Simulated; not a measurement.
# CuO2H2, a composed functional: a self-consistent calculation at fixed positions

Program: an electronic-structure code (development build), plane waves with its own PAW datasets. The cell is a known structure type with other elements put in, at an estimated volume. It was generated, and needn't be a real material.

## Input

Lengths are in Å, energies in eV and positions fractional. Keys for the starting density, mixing and convergence are left out.

```yaml
crystal:
  lattice:
    - [3.236558, 0.0, 0.0]
    - [-1.618279, 2.802943, 0.0]
    - [0.0, 0.0, 4.767681]
  atoms:
    - { symbol: Cu, position: [0.0, 0.0, 0.0], spin: 1.0 }
    - { symbol: O, position: [0.3333, 0.6667, 0.2153] }
    - { symbol: O, position: [0.6667, 0.3333, 0.7847] }
    - { symbol: H, position: [0.3333, 0.6667, 0.4537] }
    - { symbol: H, position: [0.6667, 0.3333, 0.5463] }
kpoints:
  mp_grid: { grid: [6, 6, 4], shift: [0, 0, 0] }
magnetization:
  spin_polarized: true
scf:
  occupations: { method: fermi_dirac }
hamiltonian:
  pseudopotentials: { kind: paw }
  xc:
    exchange: pbe
    correlation: pbe
    exx: { coeff: 0.265, omega: 0.119 }
basis:
  ecutwfc: 420
```

## Result

- Free energy: -7788.1964 eV per cell, -1557.6393 eV per atom (its zero depends on the PAW datasets)
- Energy extrapolated to zero smearing: -7788.1964 eV per cell
- Valence electrons: 33
- k-points at the start of the run: 47
- Spin: collinear
- Total spin moment of the cell: about 1.0 μB

Electrons near each atom are the smooth valence density's integral over a sphere (radii in Å: Cu 1.40, O 0.95, H 0.66). The spheres may overlap, only waves up to 11 Å⁻¹ are summed, and the values aren't ionic charges. The spin moments are the program's own, from other spheres that don't overlap.

| Atom | Electrons | Spin moment, μB |
|---|---|---|
| Cu 1 | 18.34 | 0.82 |
| O 2 | 5.74 | 0.05 |
| O 3 | 5.74 | 0.05 |
| H 4 | 0.71 | 0.00 |
| H 5 | 0.71 | 0.00 |

Long-wave Fourier components of the smooth valence density, as its integral over the cell times exp(-iG·r), in electrons:

| h k l | d, Å | Re | Im |
|---|---|---|---|
| 0 0 1 | 4.768 | 17.7 | 0.00 |
| 0 1 0 | 2.803 | 9.22 | 0.00 |
| 1 0 0 | 2.803 | 9.22 | 0.00 |
| 1 -1 0 | 2.803 | 9.24 | 0.00 |
| 0 1 1 | 2.416 | 19.0 | 0.00 |
| 0 1 -1 | 2.416 | 5.91 | 0.00 |
| 1 0 1 | 2.416 | 5.91 | 0.00 |
| 1 0 -1 | 2.416 | 19.0 | 0.00 |
| 1 -1 1 | 2.416 | 19.2 | 0.00 |
| 1 -1 -1 | 2.416 | 5.87 | 0.00 |
| 0 0 2 | 2.384 | 6.55 | 0.00 |
| 0 1 2 | 1.816 | 14.2 | 0.00 |
| 0 1 -2 | 1.816 | 11.1 | 0.00 |
| 1 0 2 | 1.816 | 11.1 | 0.00 |

This state isn't known to be the ground state.
